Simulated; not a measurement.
# Hf2Te2Ge2, r2SCANh: a self-consistent calculation at fixed positions

Program: an electronic-structure code (development build), plane waves with its own PAW datasets. The cell is strained, with displaced atoms. It was generated, and needn't be a real material.

## Input

Lengths are in Å, energies in eV and positions fractional. Keys for the starting density, mixing and convergence are left out.

```yaml
crystal:
  lattice:
    - [4.080878, -0.061192, 0.019551]
    - [-0.061192, 3.84481, -0.030069]
    - [0.042942, -0.066042, 8.380715]
  atoms:
    - { symbol: Hf, position: [0.97605, 0.504251, 0.23019] }
    - { symbol: Hf, position: [0.499193, 0.040424, 0.743989] }
    - { symbol: Te, position: [0.032734, 0.453006, 0.620359] }
    - { symbol: Te, position: [0.450666, 0.035327, 0.365114] }
    - { symbol: Ge, position: [0.957784, 0.012721, 0.016181] }
    - { symbol: Ge, position: [0.516528, 0.518393, 0.994891] }
kpoints:
  mp_grid: { grid: [3, 3, 1], shift: [0, 0, 0] }
magnetization:
  spin_polarized: false
scf:
  occupations: { method: fermi_dirac, width: 0.1225 }
hamiltonian:
  pseudopotentials: { kind: paw }
  xc: r2scanh
basis:
  ecutwfc: 500
```

## Result

The hybrid ran on the mesh above. Its free energy and density were then corrected to a 5×5×2 mesh, by adding the change that an r2SCAN run showed between the two meshes.

- Free energy: -54060.6012 eV per cell, -9010.1002 eV per atom (its zero depends on the PAW datasets)
- Valence electrons: 112
- k-points at the start of the run: 5
- Spin: not polarised

Electrons near each atom are the smooth valence density's integral over a sphere (radii in Å: Hf 1.40, Te 1.40, Ge 1.40). The spheres may overlap, only waves up to 11 Å⁻¹ are summed, and the values aren't ionic charges.

| Atom | Electrons |
|---|---|
| Hf 1 | 23.99 |
| Hf 2 | 23.87 |
| Te 3 | 14.31 |
| Te 4 | 14.26 |
| Ge 5 | 13.16 |
| Ge 6 | 13.09 |

Long-wave Fourier components of the smooth valence density, as its integral over the cell times exp(-iG·r), in electrons:

| h k l | d, Å | Re | Im |
|---|---|---|---|
| 0 0 1 | 8.380 | 8.01 | -1.69 |
| 0 0 2 | 4.190 | -18.9 | -8.27 |
| 1 0 0 | 4.079 | -0.21 | 1.11 |
| 0 1 0 | 3.843 | -0.42 | -9.90 |
| 1 0 1 | 3.682 | 4.18 | -16.6 |
| 1 0 -1 | 3.654 | -0.40 | 32.8 |
| 0 1 -1 | 3.514 | -8.11 | -16.6 |
| 0 1 1 | 3.473 | 2.98 | 25.3 |
| 1 0 2 | 2.937 | 3.81 | -21.9 |
| 1 0 -2 | 2.909 | -0.17 | 24.3 |
| 0 1 -2 | 2.854 | -0.54 | -13.5 |
| 1 -1 0 | 2.841 | -29.9 | -4.20 |
| 0 1 2 | 2.811 | -2.72 | 21.7 |
| 0 0 3 | 2.793 | 26.6 | -1.16 |

This state isn't known to be the ground state.
